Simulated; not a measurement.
# K4Sb4Zn4, a composed functional: a self-consistent calculation at fixed positions

Program: an electronic-structure code (development build), plane waves with its own PAW datasets. The cell is a crystal's, with a point defect. It was generated, and needn't be a real material.

## Input

Lengths are in Å, energies in eV and positions fractional. Keys for the starting density, mixing and convergence are left out.

```yaml
crystal:
  lattice:
    - [6.77097, 3.914264, -0.022295]
    - [-2.246398, 3.895919, -0.030007]
    - [0.008918, -0.074986, 10.460365]
  atoms:
    - { symbol: K, position: [0.994535, 0.018412, 0.004357] }
    - { symbol: K, position: [0.507527, 0.490165, 0.998832] }
    - { symbol: K, position: [0.015086, 0.981565, 0.502292] }
    - { symbol: Sb, position: [0.508198, 0.501876, 0.495028] }
    - { symbol: Zn, position: [0.172278, 0.493032, 0.749911] }
    - { symbol: Zn, position: [0.661778, 0.98683, 0.749353] }
    - { symbol: Zn, position: [0.341591, 0.015063, 0.253296] }
    - { symbol: Zn, position: [0.823852, 0.506042, 0.245827] }
    - { symbol: Sb, position: [0.16812, 0.512278, 0.244953] }
    - { symbol: Sb, position: [0.661503, 0.016112, 0.25275] }
    - { symbol: Sb, position: [0.32422, 0.007536, 0.750826] }
    - { symbol: K, position: [0.837331, 0.515381, 0.749263] }
kpoints:
  mp_grid: { grid: [3, 4, 2], shift: [0.5, 0.0, 0.0] }
magnetization:
  spin_polarized: false
scf:
  occupations: { method: gaussian, width: 0.0125 }
  lower_state_search: "off"
hamiltonian:
  pseudopotentials: { kind: paw }
  xc: { exchange: r2scan, correlation: pbesol }
basis:
  ecutwfc: 500
```

## Result

- Free energy: -45538.4082 eV per cell, -3794.8674 eV per atom (its zero depends on the PAW datasets)
- Energy extrapolated to zero smearing: -45538.4081 eV per cell
- Valence electrons: 144
- k-points at the start of the run: 14
- Spin: not polarised

Electrons near each atom are the smooth valence density's integral over a sphere (radii in Å: K 1.40, Sb 1.40, Zn 1.40). The spheres may overlap, only waves up to 11 Å⁻¹ are summed, and the values aren't ionic charges.

| Atom | Electrons |
|---|---|
| K 1 | 7.86 |
| K 2 | 7.84 |
| K 3 | 7.84 |
| Sb 4 | 12.84 |
| Zn 5 | 11.28 |
| Zn 6 | 11.17 |
| Zn 7 | 11.25 |
| Zn 8 | 11.23 |
| Sb 9 | 13.21 |
| Sb 10 | 13.23 |
| Sb 11 | 13.21 |
| K 12 | 8.03 |

Long-wave Fourier components of the smooth valence density, as the integral over the cell of the density times exp(-iG·r), in electrons:

| h k l | d, Å | Re | Im |
|---|---|---|---|
| 0 0 1 | 10.460 | -5.63 | -6.40 |
| 1 0 0 | 7.821 | -9.94 | -4.94 |
| 1 0 -1 | 6.281 | 0.22 | 1.25 |
| 1 0 1 | 6.247 | 12.0 | -0.50 |
| 0 0 2 | 5.230 | -52.7 | -0.30 |
| 0 1 0 | 4.497 | 0.04 | -0.64 |
| 1 0 -2 | 4.359 | -1.43 | 7.43 |
| 1 0 2 | 4.336 | -1.23 | 2.74 |
| 0 1 -1 | 4.151 | 5.12 | -7.25 |
| 0 1 1 | 4.111 | 2.54 | 3.37 |
| 2 0 0 | 3.910 | -10.2 | -7.59 |
| 1 1 0 | 3.900 | -10.3 | 4.54 |
| 1 -1 0 | 3.897 | -7.67 | 0.92 |
| 1 1 -1 | 3.672 | -5.83 | 0.22 |

This state isn't known to be the ground state.
